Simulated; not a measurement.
# Au4H4Y2, a composed functional: a self-consistent calculation at fixed positions

Program: an electronic-structure code (development build), plane waves with its own PAW datasets. The cell is a stack of two films. It was generated, and needn't be a real material.

## Input

Lengths are in Å, energies in eV and positions fractional. Keys for the starting density, mixing and convergence are left out.

```yaml
crystal:
  lattice:
    - [3.297029, 0.016826, 0.048003]
    - [1.633943, -2.819, 0.039914]
    - [0.222455, -0.085151, 15.248986]
  atoms:
    - { symbol: Au, position: [0.889387, 0.936768, 0.064532] }
    - { symbol: Au, position: [0.235429, 0.327509, 0.175009] }
    - { symbol: Au, position: [0.589228, 0.666066, 0.315514] }
    - { symbol: Au, position: [0.845292, 0.010618, 0.41683] }
    - { symbol: H, position: [0.321023, 0.842654, 0.683113] }
    - { symbol: H, position: [0.586228, 0.130727, 0.920527] }
    - { symbol: H, position: [0.569978, 0.160345, 0.546289] }
    - { symbol: H, position: [0.858283, 0.54317, 0.786215] }
    - { symbol: "Y", position: [0.863961, 0.595011, 0.609429] }
    - { symbol: "Y", position: [0.13819, 0.887007, 0.846841] }
kpoints:
  mp_grid: { grid: [6, 6, 2], shift: [0.5, 0.5, 0.0] }
magnetization:
  spin_polarized: false
scf:
  occupations: { method: fermi_dirac }
  lower_state_search: "off"
hamiltonian:
  pseudopotentials: { kind: paw }
  xc:
    exchange: { pbe: { weight: 1.0, kappa: 0.758, mu: 0.1805 } }
    correlation: pbe
basis:
  ecutwfc: 420
```

## Result

- Free energy: -60050.0928 eV per cell, -6005.0093 eV per atom (its zero depends on the PAW datasets)
- Energy extrapolated to zero smearing: -60050.0442 eV per cell
- Valence electrons: 102
- k-points at the start of the run: 36
- Spin: not polarised

Electrons near each atom are the smooth valence density's integral over a sphere (radii in Å: Au 1.40, H 0.66, Y 1.40). The spheres may overlap, only waves up to 11 Å⁻¹ are summed, and the values aren't ionic charges.

| Atom | Electrons |
|---|---|
| Au 1 | 17.96 |
| Au 2 | 18.04 |
| Au 3 | 18.20 |
| Au 4 | 18.16 |
| H 5 | 0.69 |
| H 6 | 0.68 |
| H 7 | 0.72 |
| H 8 | 0.71 |
| Y 9 | 9.13 |
| Y 10 | 9.09 |

Long-wave Fourier components of the smooth valence density, as its integral over the cell times exp(-iG·r), in electrons:

| h k l | d, Å | Re | Im |
|---|---|---|---|
| 0 0 1 | 15.243 | -0.41 | -32.2 |
| 0 0 2 | 7.622 | -3.00 | 0.69 |
| 0 0 3 | 5.081 | 0.51 | -13.2 |
| 0 0 4 | 3.811 | -23.9 | -9.24 |
| 0 0 5 | 3.049 | 8.06 | -8.65 |
| 1 0 0 | 2.861 | 11.7 | 11.8 |
| 1 1 0 | 2.834 | 0.96 | 10.2 |
| 0 1 0 | 2.827 | 10.7 | 8.88 |
| 1 0 1 | 2.821 | 9.66 | -7.83 |
| 1 1 1 | 2.802 | 3.99 | 12.9 |
| 1 0 -1 | 2.801 | 2.78 | -18.5 |
| 0 1 1 | 2.785 | 1.41 | -3.34 |
| 0 1 -1 | 2.774 | 7.67 | -4.65 |
| 1 1 -1 | 2.771 | -3.33 | 3.77 |

This state isn't known to be the ground state.
